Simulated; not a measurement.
# O2HfCr, a composed functional: a self-consistent calculation at fixed positions

Program: an electronic-structure code (development build), plane waves with its own PAW datasets. The cell is a known structure type with other elements put in, then strained and with its atoms displaced. It was generated, and needn't be a real material.

## Input

Lengths are in Å, energies in eV and positions fractional. Keys for the starting density, mixing and convergence are left out.

```yaml
crystal:
  lattice:
    - [3.050353, 0.063598, 0.027649]
    - [-1.470099, 2.660932, -0.058776]
    - [0.00913, -1.881218, 5.108418]
  atoms:
    - { symbol: O, position: [0.227443, 0.444889, 0.726571] }
    - { symbol: O, position: [0.775932, 0.53734, 0.297064] }
    - { symbol: Hf, position: [0.968689, 0.993014, 0.004323] }
    - { symbol: Cr, position: [0.505759, 0.968267, 0.492034], spin: 3.0 }
kpoints:
  mp_grid: { grid: [4, 4, 2], shift: [0, 0, 0] }
magnetization:
  spin_polarized: true
scf:
  occupations: { method: fermi_dirac }
hamiltonian:
  pseudopotentials: { kind: paw }
  xc: { exchange: pbe, correlation: pbe, exx: { coeff: 0.051 } }
basis:
  ecutwfc: 420
```

## Result

The hybrid ran on the mesh above. Its free energy and density were then corrected to a 7×7×4 mesh, by adding the change that a PBE run showed between the two meshes.

- Free energy: -20234.1839 eV per cell, -5058.5460 eV per atom (its zero depends on the PAW datasets)
- Valence electrons: 52
- k-points at the start of the run: 20
- Spin: collinear
- Total spin moment of the cell: about 3.3 μB

Electrons near each atom are the smooth valence density's integral over a sphere (radii in Å: O 0.95, Hf 1.40, Cr 1.40). The spheres may overlap, only waves up to 11 Å⁻¹ are summed, and the values aren't ionic charges. The spin moments are the program's own, from other spheres that don't overlap.

| Atom | Electrons | Spin moment, μB |
|---|---|---|
| O 1 | 5.78 | 0.02 |
| O 2 | 5.82 | 0.03 |
| Hf 3 | 24.33 | -0.17 |
| Cr 4 | 13.92 | 2.45 |

Long-wave Fourier components of the smooth valence density, as its integral over the cell times exp(-iG·r), in electrons:

| h k l | d, Å | Re | Im |
|---|---|---|---|
| 0 0 1 | 5.076 | 7.90 | -1.03 |
| 0 1 -1 | 2.664 | 6.78 | -0.22 |
| 1 0 0 | 2.659 | 8.18 | 3.42 |
| 1 -1 0 | 2.554 | 8.08 | 4.28 |
| 1 0 -1 | 2.546 | 15.5 | 2.19 |
| 0 0 2 | 2.538 | 16.8 | 1.05 |
| 0 1 0 | 2.509 | 15.9 | 1.92 |
| 1 -1 1 | 2.490 | 15.5 | 1.47 |
| 0 1 -2 | 2.233 | 27.7 | 3.46 |
| 1 0 1 | 2.203 | 27.1 | 1.85 |
| 1 -1 -1 | 2.118 | 25.7 | 0.31 |
| 1 0 -2 | 2.021 | 6.96 | 4.24 |
| 1 -1 2 | 2.013 | 7.35 | 1.72 |
| 0 1 1 | 1.983 | 8.54 | -1.52 |

This state isn't known to be the ground state.
